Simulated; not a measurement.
# Fe2Cr4S8Se, PBE: a self-consistent calculation at fixed positions

Program: an electronic-structure code (development build), plane waves with its own PAW datasets. The cell is a crystal's, with a point defect. It was generated, and needn't be a real material.

## Input

Lengths are in Å, energies in eV and positions fractional. Keys for the starting density, mixing and convergence are left out.

```yaml
crystal:
  lattice:
    - [0.051176, 5.033458, 5.267547]
    - [4.924427, 0.104434, 5.214288]
    - [5.104054, 5.159827, -0.075193]
  atoms:
    - { symbol: Fe, position: [0.989359, 0.036498, 0.995144] }
    - { symbol: Fe, position: [0.244159, 0.275499, 0.244194] }
    - { symbol: Cr, position: [0.6003, 0.634056, 0.634627] }
    - { symbol: Cr, position: [0.136624, 0.617675, 0.620838] }
    - { symbol: Cr, position: [0.652067, 0.637315, 0.111701] }
    - { symbol: Cr, position: [0.643745, 0.104777, 0.615514] }
    - { symbol: S, position: [0.375854, 0.409175, 0.372096] }
    - { symbol: S, position: [0.404288, 0.856883, 0.874739] }
    - { symbol: S, position: [0.422965, 0.374273, 0.84343] }
    - { symbol: S, position: [0.852371, 0.401039, 0.89598] }
    - { symbol: S, position: [0.862256, 0.364133, 0.375436] }
    - { symbol: S, position: [0.856067, 0.850266, 0.871416] }
    - { symbol: S, position: [0.359128, 0.84833, 0.427426] }
    - { symbol: S, position: [0.886354, 0.869816, 0.378541] }
    - { symbol: Se, position: [0.738432, 0.210091, 0.240404] }
kpoints:
  mp_grid: { grid: [3, 3, 3], shift: [0.0, 0.5, 0.5] }
magnetization:
  spin_polarized: false
scf:
  occupations: { method: fermi_dirac, width: 0.0319 }
  lower_state_search: "off"
hamiltonian:
  pseudopotentials: { kind: paw }
  xc: pbe
basis:
  ecutwfc: 420
```

## Result

- Free energy: -35152.3482 eV per cell, -2343.4899 eV per atom (its zero depends on the PAW datasets)
- Energy extrapolated to zero smearing: -35152.3041 eV per cell
- Valence electrons: 152
- k-points at the start of the run: 14
- Spin: not polarised

Electrons near each atom are the smooth valence density's integral over a sphere (radii in Å: Fe 1.40, Cr 1.40, S 1.32, Se 1.40). The spheres may overlap, only waves up to 11 Å⁻¹ are summed, and the values aren't ionic charges.

| Atom | Electrons |
|---|---|
| Fe 1 | 16.10 |
| Fe 2 | 15.48 |
| Cr 3 | 13.38 |
| Cr 4 | 13.32 |
| Cr 5 | 13.64 |
| Cr 6 | 13.58 |
| S 7 | 5.60 |
| S 8 | 5.35 |
| S 9 | 5.34 |
| S 10 | 5.76 |
| S 11 | 5.45 |
| S 12 | 5.43 |
| S 13 | 5.35 |
| S 14 | 5.80 |
| Se 15 | 16.39 |

Long-wave Fourier components of the smooth valence density, as its integral over the cell times exp(-iG·r), in electrons:

| h k l | d, Å | Re | Im |
|---|---|---|---|
| 0 0 1 | 6.038 | -2.45 | -8.57 |
| 1 1 1 | 5.923 | -0.22 | -19.5 |
| 1 0 0 | 5.833 | -4.85 | 20.6 |
| 0 1 0 | 5.754 | -2.84 | -9.19 |
| 1 1 0 | 5.277 | 14.2 | 3.92 |
| 1 0 1 | 5.040 | 14.4 | 2.12 |
| 0 1 1 | 4.984 | -17.6 | -5.06 |
| 1 0 -1 | 3.669 | 13.1 | 9.32 |
| 0 1 -1 | 3.651 | 36.7 | -2.95 |
| 2 1 1 | 3.639 | 35.6 | -3.70 |
| 1 1 2 | 3.628 | 13.9 | -6.97 |
| 1 2 1 | 3.579 | 14.8 | -17.4 |
| 1 -1 0 | 3.465 | 12.4 | 12.5 |
| 1 1 -1 | 3.192 | 14.2 | -19.8 |

This state isn't known to be the ground state.
